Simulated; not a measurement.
# NiO, r2SCAN: a self-consistent calculation at fixed positions

Program: an electronic-structure code (development build), plane waves with its own PAW datasets. The cell is a known structure type with other elements put in, at an estimated volume. It was generated, and needn't be a real material.

## Input

Lengths are in Å, energies in eV and positions fractional. Keys for the starting density, mixing and convergence are left out.

```yaml
crystal:
  lattice:
    - [0.0, 2.05162452, 2.05162452]
    - [2.05162452, 0.0, 2.05162452]
    - [2.05162452, 2.05162452, 0.0]
  atoms:
    - { symbol: Ni, position: [0.0, 0.0, 0.0], spin: 2.0 }
    - { symbol: O, position: [0.5, 0.5, 0.5] }
kpoints:
  mp_grid: { grid: [7, 7, 7], shift: [0.0, 0.0, 0.0] }
magnetization:
  spin_polarized: true
scf:
  occupations: { method: gaussian, width: 0.0107 }
hamiltonian:
  pseudopotentials: { kind: paw }
  xc: r2scan
basis:
  ecutwfc: 500
```

## Result

- Free energy: -6413.3900 eV per cell, -3206.6950 eV per atom (its zero depends on the PAW datasets)
- Energy extrapolated to zero smearing: -6413.3900 eV per cell
- Valence electrons: 24
- k-points at the start of the run: 20
- Spin: collinear
- Total spin moment of the cell: about 2.0 μB

Electrons near each atom are the smooth valence density's integral over a sphere (radii in Å: Ni 1.38, O 0.95). The spheres may overlap, only waves up to 11 Å⁻¹ are summed, and the values aren't ionic charges. The spin moments are the program's own, from other spheres that don't overlap.

| Atom | Electrons | Spin moment, μB |
|---|---|---|
| Ni 1 | 17.84 | 1.66 |
| O 2 | 5.78 | 0.29 |

Long-wave Fourier components of the smooth valence density, as its integral over the cell times exp(-iG·r), in electrons:

| h k l | d, Å | Re | Im |
|---|---|---|---|
| 0 0 1 | 2.369 | 8.15 | 0.00 |
| 0 1 0 | 2.369 | 8.15 | 0.00 |
| 1 0 0 | 2.369 | 8.15 | 0.00 |
| 1 1 1 | 2.369 | 8.15 | 0.00 |
| 0 1 1 | 2.052 | 13.9 | 0.00 |
| 1 0 1 | 2.052 | 13.9 | 0.00 |
| 1 1 0 | 2.052 | 13.9 | 0.00 |
| 0 1 -1 | 1.451 | 9.24 | 0.00 |
| 1 0 -1 | 1.451 | 9.24 | 0.00 |
| 1 1 2 | 1.451 | 9.24 | 0.00 |
| 1 -1 0 | 1.451 | 9.24 | 0.00 |
| 1 2 1 | 1.451 | 9.24 | 0.00 |
| 2 1 1 | 1.451 | 9.24 | 0.00 |
| 0 1 2 | 1.237 | 4.90 | 0.00 |

This state isn't known to be the ground state.
